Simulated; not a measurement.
# Sr3P2, a composed functional: a self-consistent calculation at fixed positions

Program: an electronic-structure code (development build), plane waves with its own PAW datasets. The cell is a known structure type with other elements put in, at an estimated volume, with no exact symmetry. It was generated, and needn't be a real material.

## Input

Lengths are in Å, energies in eV and positions fractional. Keys for the starting density, mixing and convergence are left out.

```yaml
crystal:
  lattice:
    - [5.0211, 0.01910811, 0.10004166]
    - [0.01910811, 5.01984072, -0.04106074]
    - [0.10004166, -0.04106074, 5.07485952]
  atoms:
    - { symbol: Sr, position: [0.010349, 0.493558, 0.500596] }
    - { symbol: Sr, position: [0.504537, 0.003977, 0.504031] }
    - { symbol: Sr, position: [0.504313, 0.497749, 0.007066] }
    - { symbol: P, position: [0.495813, 0.495939, 0.492472] }
    - { symbol: P, position: [0.003911, 0.999562, 0.996136] }
kpoints:
  mp_grid: { grid: [4, 4, 4], shift: [0.5, 0.5, 0.0] }
magnetization:
  spin_polarized: false
scf:
  occupations: { method: fermi_dirac, width: 0.0182 }
  lower_state_search: "off"
hamiltonian:
  pseudopotentials: { kind: paw }
  xc: { exchange: rpw86, correlation: lda }
basis:
  ecutwfc: 420
```

## Result

- Free energy: -12442.6831 eV per cell, -2488.5366 eV per atom (its zero depends on the PAW datasets)
- Energy extrapolated to zero smearing: -12442.6831 eV per cell
- Valence electrons: 40
- k-points at the start of the run: 32
- Spin: not polarised

Electrons near each atom are the smooth valence density's integral over a sphere (radii in Å: Sr 1.40, P 1.39). The spheres may overlap, only waves up to 11 Å⁻¹ are summed, and the values aren't ionic charges.

| Atom | Electrons |
|---|---|
| Sr 1 | 8.34 |
| Sr 2 | 8.33 |
| Sr 3 | 8.31 |
| P 4 | 5.42 |
| P 5 | 4.34 |

Long-wave Fourier components of the smooth valence density, as its integral over the cell times exp(-iG·r), in electrons:

| h k l | d, Å | Re | Im |
|---|---|---|---|
| 0 0 1 | 5.071 | -7.36 | -0.21 |
| 0 1 0 | 5.019 | -7.32 | -0.67 |
| 1 0 0 | 5.018 | -7.33 | -0.27 |
| 1 0 1 | 3.640 | 0.00 | 0.72 |
| 0 1 -1 | 3.597 | -0.06 | -0.21 |
| 1 1 0 | 3.563 | -0.10 | 0.46 |
| 0 1 1 | 3.538 | -0.13 | 0.93 |
| 1 -1 0 | 3.534 | -0.12 | 0.31 |
| 1 0 -1 | 3.498 | -0.17 | 0.04 |
| 1 -1 1 | 2.955 | 13.6 | -1.13 |
| 1 1 1 | 2.938 | 13.5 | -0.95 |
| 1 1 -1 | 2.893 | 13.3 | -0.17 |
| 1 -1 -1 | 2.847 | 13.0 | -0.33 |
| 0 0 2 | 2.536 | 13.5 | -0.31 |

This state isn't known to be the ground state.
